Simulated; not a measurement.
# NbS2Se4SnCdNi2, a composed functional: a self-consistent calculation at fixed positions

Program: an electronic-structure code (development build), plane waves with its own PAW datasets. The cell is a stack of two films. It was generated, and needn't be a real material.

## Input

Lengths are in Å, energies in eV and positions fractional. Keys for the starting density, mixing and convergence are left out.

```yaml
crystal:
  lattice:
    - [5.871816, -0.01546, 0.069978]
    - [0.015479, -5.720823, -0.018976]
    - [0.093214, 0.025246, 7.779383]
  atoms:
    - { symbol: Nb, position: [0.934047, 0.953225, 0.096372] }
    - { symbol: S, position: [0.260155, 0.219601, 0.144684] }
    - { symbol: S, position: [0.585021, 0.714484, 0.145973] }
    - { symbol: Se, position: [0.793566, 0.184841, 0.827001] }
    - { symbol: Se, position: [0.266639, 0.09297, 0.513487] }
    - { symbol: Se, position: [0.243076, 0.654329, 0.828088] }
    - { symbol: Se, position: [0.757362, 0.670249, 0.517771] }
    - { symbol: Sn, position: [0.509255, 0.916395, 0.377217] }
    - { symbol: Cd, position: [0.036085, 0.399454, 0.30046] }
    - { symbol: Ni, position: [0.496496, 0.405726, 0.676283] }
    - { symbol: Ni, position: [0.044751, 0.903563, 0.695847] }
kpoints:
  mp_grid: { grid: [3, 3, 3], shift: [0.5, 0.5, 0.0] }
magnetization:
  spin_polarized: false
scf:
  occupations: { method: fermi_dirac }
  lower_state_search: "off"
hamiltonian:
  pseudopotentials: { kind: paw }
  xc: { exchange: { b88: 0.71, rpw86: 0.29 }, correlation: pbe }
basis:
  ecutwfc: 420
```

## Result

- Free energy: -54373.8178 eV per cell, -4943.0743 eV per atom (its zero depends on the PAW datasets)
- Energy extrapolated to zero smearing: -54373.6651 eV per cell
- Valence electrons: 159
- k-points at the start of the run: 14
- Spin: not polarised

Electrons near each atom are the smooth valence density's integral over a sphere (radii in Å: Nb 1.40, S 1.32, Se 1.40, Sn 1.40, Cd 1.40, Ni 1.38). The spheres may overlap, only waves up to 11 Å⁻¹ are summed, and the values aren't ionic charges.

| Atom | Electrons |
|---|---|
| Nb 1 | 11.10 |
| S 2 | 5.66 |
| S 3 | 5.49 |
| Se 4 | 14.99 |
| Se 5 | 15.77 |
| Se 6 | 15.07 |
| Se 7 | 15.19 |
| Sn 8 | 13.16 |
| Cd 9 | 19.05 |
| Ni 10 | 17.43 |
| Ni 11 | 17.97 |

Long-wave Fourier components of the smooth valence density, as its integral over the cell times exp(-iG·r), in electrons:

| h k l | d, Å | Re | Im |
|---|---|---|---|
| 0 0 1 | 7.778 | -27.8 | 19.5 |
| 1 0 0 | 5.870 | 13.7 | -6.75 |
| 0 1 0 | 5.721 | 8.32 | 1.85 |
| 1 0 1 | 4.740 | 14.2 | -1.96 |
| 1 0 -1 | 4.633 | 10.1 | 9.61 |
| 0 1 -1 | 4.623 | 4.85 | -2.51 |
| 0 1 1 | 4.594 | -3.58 | -2.56 |
| 1 1 0 | 4.108 | 8.32 | -1.68 |
| 1 -1 0 | 4.086 | 15.0 | -2.78 |
| 0 0 2 | 3.889 | -21.4 | -1.82 |
| 1 1 1 | 3.651 | 4.12 | 80.6 |
| 1 -1 1 | 3.650 | 8.27 | 35.3 |
| 1 1 -1 | 3.615 | 58.0 | -39.8 |
| 1 -1 -1 | 3.586 | -38.3 | 15.8 |

This state isn't known to be the ground state.
